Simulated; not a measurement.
# Ga4Ta4Ir4, PBE: a self-consistent calculation at fixed positions

Program: an electronic-structure code (development build), plane waves with its own PAW datasets. The cell is a known structure type with other elements put in, then strained and with its atoms displaced. It was generated, and needn't be a real material.

## Input

Lengths are in Å, energies in eV and positions fractional. Keys for the starting density, mixing and convergence are left out.

```yaml
crystal:
  lattice:
    - [6.656762, -0.085238, 0.025598]
    - [-0.050585, 4.020221, 0.090706]
    - [0.029156, 0.174083, 7.597688]
  atoms:
    - { symbol: Ga, position: [0.760035, 0.246283, 0.368128] }
    - { symbol: Ga, position: [0.780754, 0.737151, 0.887768] }
    - { symbol: Ga, position: [0.246592, 0.216089, 0.101935] }
    - { symbol: Ga, position: [0.253498, 0.719722, 0.621663] }
    - { symbol: Ta, position: [0.987345, 0.227727, 0.662416] }
    - { symbol: Ta, position: [0.563187, 0.690355, 0.19914] }
    - { symbol: Ta, position: [0.486713, 0.252732, 0.847216] }
    - { symbol: Ta, position: [0.009574, 0.756405, 0.338306] }
    - { symbol: Ir, position: [0.397435, 0.263287, 0.439939] }
    - { symbol: Ir, position: [0.091516, 0.751313, 0.935262] }
    - { symbol: Ir, position: [0.833399, 0.206376, 0.083273] }
    - { symbol: Ir, position: [0.650566, 0.75018, 0.548536] }
kpoints:
  mp_grid: { grid: [3, 5, 3], shift: [0.0, 0.0, 0.0] }
magnetization:
  spin_polarized: false
scf:
  occupations: { method: fermi_dirac }
  lower_state_search: "off"
hamiltonian:
  pseudopotentials: { kind: paw }
  xc: pbe
basis:
  ecutwfc: 420
```

## Result

- Free energy: -102602.4846 eV per cell, -8550.2070 eV per atom (its zero depends on the PAW datasets)
- Energy extrapolated to zero smearing: -102602.3371 eV per cell
- Valence electrons: 172
- k-points at the start of the run: 23
- Spin: not polarised

Electrons near each atom are the smooth valence density's integral over a sphere (radii in Å: Ga 1.40, Ta 1.40, Ir 1.40). The spheres may overlap, only waves up to 11 Å⁻¹ are summed, and the values aren't ionic charges.

| Atom | Electrons |
|---|---|
| Ga 1 | 13.22 |
| Ga 2 | 13.09 |
| Ga 3 | 12.37 |
| Ga 4 | 12.48 |
| Ta 5 | 10.97 |
| Ta 6 | 11.12 |
| Ta 7 | 10.90 |
| Ta 8 | 11.03 |
| Ir 9 | 16.01 |
| Ir 10 | 16.26 |
| Ir 11 | 16.26 |
| Ir 12 | 16.07 |

Long-wave Fourier components of the smooth valence density, as its integral over the cell times exp(-iG·r), in electrons:

| h k l | d, Å | Re | Im |
|---|---|---|---|
| 0 0 1 | 7.592 | -1.41 | -4.08 |
| 1 0 0 | 6.655 | 3.22 | 11.4 |
| 1 0 1 | 5.026 | 25.3 | 5.01 |
| 1 0 -1 | 4.983 | 9.52 | -2.94 |
| 0 1 0 | 4.016 | 0.31 | 0.03 |
| 0 0 2 | 3.796 | 20.4 | 2.88 |
| 0 1 1 | 3.619 | -13.4 | -3.33 |
| 0 1 -1 | 3.485 | 21.9 | -0.98 |
| 1 -1 0 | 3.478 | 8.97 | -7.12 |
| 1 1 0 | 3.400 | 3.89 | 9.78 |
| 2 0 0 | 3.328 | -12.3 | 0.72 |
| 1 0 2 | 3.309 | -13.3 | -2.22 |
| 1 0 -2 | 3.285 | 11.5 | -0.80 |
| 1 -1 -1 | 3.205 | 1.85 | -6.71 |

This state isn't known to be the ground state.
